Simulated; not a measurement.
# P2Mo2Au2, PBE0: a self-consistent calculation at fixed positions

Program: an electronic-structure code (development build), plane waves with its own PAW datasets. The cell is a known structure type with other elements put in, then strained and with its atoms displaced. It was generated, and needn't be a real material.

## Input

Lengths are in Å, energies in eV and positions fractional. Keys for the starting density, mixing and convergence are left out.

```yaml
crystal:
  lattice:
    - [3.887628, 0.054176, 0.124294]
    - [-1.896896, 3.319169, 0.008648]
    - [0.237983, 0.156519, 6.950171]
  atoms:
    - { symbol: P, position: [0.357866, 0.64939, 0.270964] }
    - { symbol: P, position: [0.685014, 0.350008, 0.736741] }
    - { symbol: Mo, position: [0.994504, 0.019246, 0.995381] }
    - { symbol: Mo, position: [0.9848, 0.002016, 0.511917] }
    - { symbol: Au, position: [0.352873, 0.672219, 0.745288] }
    - { symbol: Au, position: [0.662239, 0.316708, 0.253523] }
kpoints:
  mp_grid: { grid: [3, 3, 2], shift: [0, 0, 0] }
magnetization:
  spin_polarized: false
scf:
  occupations: { method: fermi_dirac }
hamiltonian:
  pseudopotentials: { kind: paw }
  xc: pbe0
basis:
  ecutwfc: 420
```

## Result

The hybrid ran on the mesh above. Its free energy and density were then corrected to a 5×5×3 mesh, by adding the change that a PBE run showed between the two meshes.

- Free energy: -37721.0805 eV per cell, -6286.8468 eV per atom (its zero depends on the PAW datasets)
- Valence electrons: 76
- k-points at the start of the run: 10
- Spin: not polarised

Electrons near each atom are the smooth valence density's integral over a sphere (radii in Å: P 1.39, Mo 1.40, Au 1.40). The spheres may overlap, only waves up to 11 Å⁻¹ are summed, and the values aren't ionic charges.

| Atom | Electrons |
|---|---|
| P 1 | 5.51 |
| P 2 | 5.53 |
| Mo 3 | 12.48 |
| Mo 4 | 12.70 |
| Au 5 | 18.66 |
| Au 6 | 18.61 |

Long-wave Fourier components of the smooth valence density, as its integral over the cell times exp(-iG·r), in electrons:

| h k l | d, Å | Re | Im |
|---|---|---|---|
| 0 0 1 | 6.934 | -1.74 | 1.32 |
| 0 0 2 | 3.467 | -12.8 | -0.81 |
| 1 0 0 | 3.394 | 0.43 | 2.15 |
| 0 1 0 | 3.343 | 3.24 | -1.54 |
| 1 -1 0 | 3.319 | 2.68 | 3.53 |
| 1 0 1 | 3.148 | 17.3 | -0.04 |
| 0 1 1 | 3.062 | -17.9 | -0.89 |
| 1 -1 1 | 3.035 | -16.9 | 2.21 |
| 0 1 -1 | 2.963 | 18.3 | -1.05 |
| 1 0 -1 | 2.958 | -15.5 | -0.68 |
| 1 -1 -1 | 2.954 | 17.3 | -1.85 |
| 1 0 2 | 2.527 | 24.1 | -0.44 |
| 0 1 2 | 2.459 | 21.9 | -1.02 |
| 1 -1 2 | 2.440 | 22.2 | 0.24 |

This state isn't known to be the ground state.
